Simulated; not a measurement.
# Br8, a composed functional: a self-consistent calculation at fixed positions

Program: an electronic-structure code (development build), plane waves with its own PAW datasets. The cell is a known structure type with other elements put in, then strained and with its atoms displaced. It was generated, and needn't be a real material.

## Input

Lengths are in Å, energies in eV and positions fractional. Keys for the starting density, mixing and convergence are left out.

```yaml
crystal:
  lattice:
    - [5.384974, 0.04504, -0.180696]
    - [0.915795, 5.568586, -0.178793]
    - [1.436698, 2.172124, 7.427317]
  atoms:
    - { symbol: Br, position: [0.162423, 0.520648, 0.164824] }
    - { symbol: Br, position: [0.780908, 0.523001, 0.814349] }
    - { symbol: Br, position: [0.837825, 0.231403, 0.137455] }
    - { symbol: Br, position: [0.188626, 0.781864, 0.85611] }
    - { symbol: Br, position: [0.166415, 0.243631, 0.486951] }
    - { symbol: Br, position: [0.782089, 0.764889, 0.547638] }
    - { symbol: Br, position: [0.454355, 0.766216, 0.181992] }
    - { symbol: Br, position: [0.547163, 0.234914, 0.782733] }
kpoints:
  mp_grid: { grid: [2, 2, 2], shift: [0, 0, 0] }
magnetization:
  spin_polarized: false
scf:
  occupations: { method: fermi_dirac, width: 0.0189 }
hamiltonian:
  pseudopotentials: { kind: paw }
  xc:
    exchange: pbe
    correlation: pbe
    exx: { coeff: 0.433, omega: 0.204 }
basis:
  ecutwfc: 420
```

## Result

The hybrid ran on the mesh above. Its free energy and density were then corrected to a 4×4×3 mesh, by adding the change that a PBE run showed between the two meshes.

- Free energy: -22287.0431 eV per cell, -2785.8804 eV per atom (its zero depends on the PAW datasets)
- Valence electrons: 56
- k-points at the start of the run: 8
- Spin: not polarised

Electrons near each atom are the smooth valence density's integral over a sphere (radii in Å: Br 1.40). The spheres may overlap, only waves up to 11 Å⁻¹ are summed, and the values aren't ionic charges.

| Atom | Electrons |
|---|---|
| Br 1 | 6.04 |
| Br 2 | 6.25 |
| Br 3 | 6.10 |
| Br 4 | 6.07 |
| Br 5 | 6.00 |
| Br 6 | 6.19 |
| Br 7 | 6.09 |
| Br 8 | 6.03 |

Long-wave Fourier components of the smooth valence density, as its integral over the cell times exp(-iG·r), in electrons:

| h k l | d, Å | Re | Im |
|---|---|---|---|
| 0 0 1 | 7.526 | 4.88 | 2.10 |
| 0 1 0 | 5.383 | -6.67 | 1.13 |
| 1 0 0 | 5.275 | 2.03 | 0.80 |
| 0 1 1 | 5.018 | -3.91 | 1.89 |
| 1 0 1 | 4.567 | -6.90 | -2.70 |
| 1 0 -1 | 4.108 | 3.03 | 0.91 |
| 1 1 1 | 4.070 | 7.82 | -0.41 |
| 1 1 0 | 4.054 | -0.79 | -2.33 |
| 0 1 -1 | 3.934 | -2.53 | 1.30 |
| 0 0 2 | 3.763 | -4.60 | -3.62 |
| 1 -1 0 | 3.534 | -4.09 | 0.87 |
| 0 1 2 | 3.531 | 3.44 | -0.07 |
| 1 -1 -1 | 3.316 | -24.7 | -2.32 |
| 1 1 2 | 3.240 | -6.34 | 0.54 |

This state isn't known to be the ground state.
